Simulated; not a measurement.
# GeBaGaH, PBE: a self-consistent calculation at fixed positions

Program: an electronic-structure code (development build), plane waves with its own PAW datasets. The cell is strained, with displaced atoms. It was generated, and needn't be a real material.

## Input

Lengths are in Å, energies in eV and positions fractional. Keys for the starting density, mixing and convergence are left out.

```yaml
crystal:
  lattice:
    - [2.163517, 3.750026, 0.013185]
    - [-2.19006, 3.765351, 0.019319]
    - [-0.007345, 0.022468, 5.212501]
  atoms:
    - { symbol: Ge, position: [0.321557, 0.336328, 0.458335] }
    - { symbol: Ba, position: [0.022282, 0.990753, 0.00422] }
    - { symbol: Ga, position: [0.676902, 0.631541, 0.547876] }
    - { symbol: H, position: [0.646012, 0.687553, 0.890872] }
kpoints:
  mp_grid: { grid: [5, 5, 4], shift: [0.0, 0.5, 0.5] }
magnetization:
  spin_polarized: false
scf:
  occupations: { method: fermi_dirac, width: 0.0106 }
  lower_state_search: "off"
hamiltonian:
  pseudopotentials: { kind: paw }
  xc: pbe
basis:
  ecutwfc: 420
```

## Result

- Free energy: -14045.3515 eV per cell, -3511.3379 eV per atom (its zero depends on the PAW datasets)
- Energy extrapolated to zero smearing: -14045.3515 eV per cell
- Valence electrons: 38
- k-points at the start of the run: 50
- Spin: not polarised

Electrons near each atom are the smooth valence density's integral over a sphere (radii in Å: Ge 1.40, Ba 1.40, Ga 1.40, H 0.66). The spheres may overlap, only waves up to 11 Å⁻¹ are summed, and the values aren't ionic charges.

| Atom | Electrons |
|---|---|
| Ge 1 | 12.98 |
| Ba 2 | 7.38 |
| Ga 3 | 12.11 |
| H 4 | 0.67 |

Long-wave Fourier components of the smooth valence density, as its integral over the cell times exp(-iG·r), in electrons:

| h k l | d, Å | Re | Im |
|---|---|---|---|
| 0 0 1 | 5.212 | -15.1 | 0.57 |
| 0 1 0 | 3.779 | -8.01 | -0.88 |
| 1 1 0 | 3.757 | -5.25 | -1.39 |
| 1 0 0 | 3.756 | -5.00 | -0.81 |
| 0 1 1 | 3.069 | 9.53 | 1.62 |
| 1 1 1 | 3.061 | 16.7 | -0.44 |
| 1 0 1 | 3.050 | 5.99 | 0.19 |
| 0 1 -1 | 3.050 | 18.7 | 3.18 |
| 1 0 -1 | 3.044 | 16.2 | 1.12 |
| 1 1 -1 | 3.036 | 6.41 | -0.64 |
| 0 0 2 | 2.606 | 17.1 | 0.20 |
| 1 2 0 | 2.178 | 16.6 | 2.90 |
| 1 -1 0 | 2.177 | 16.7 | -1.49 |
| 2 1 0 | 2.165 | 16.8 | 1.43 |

This state isn't known to be the ground state.
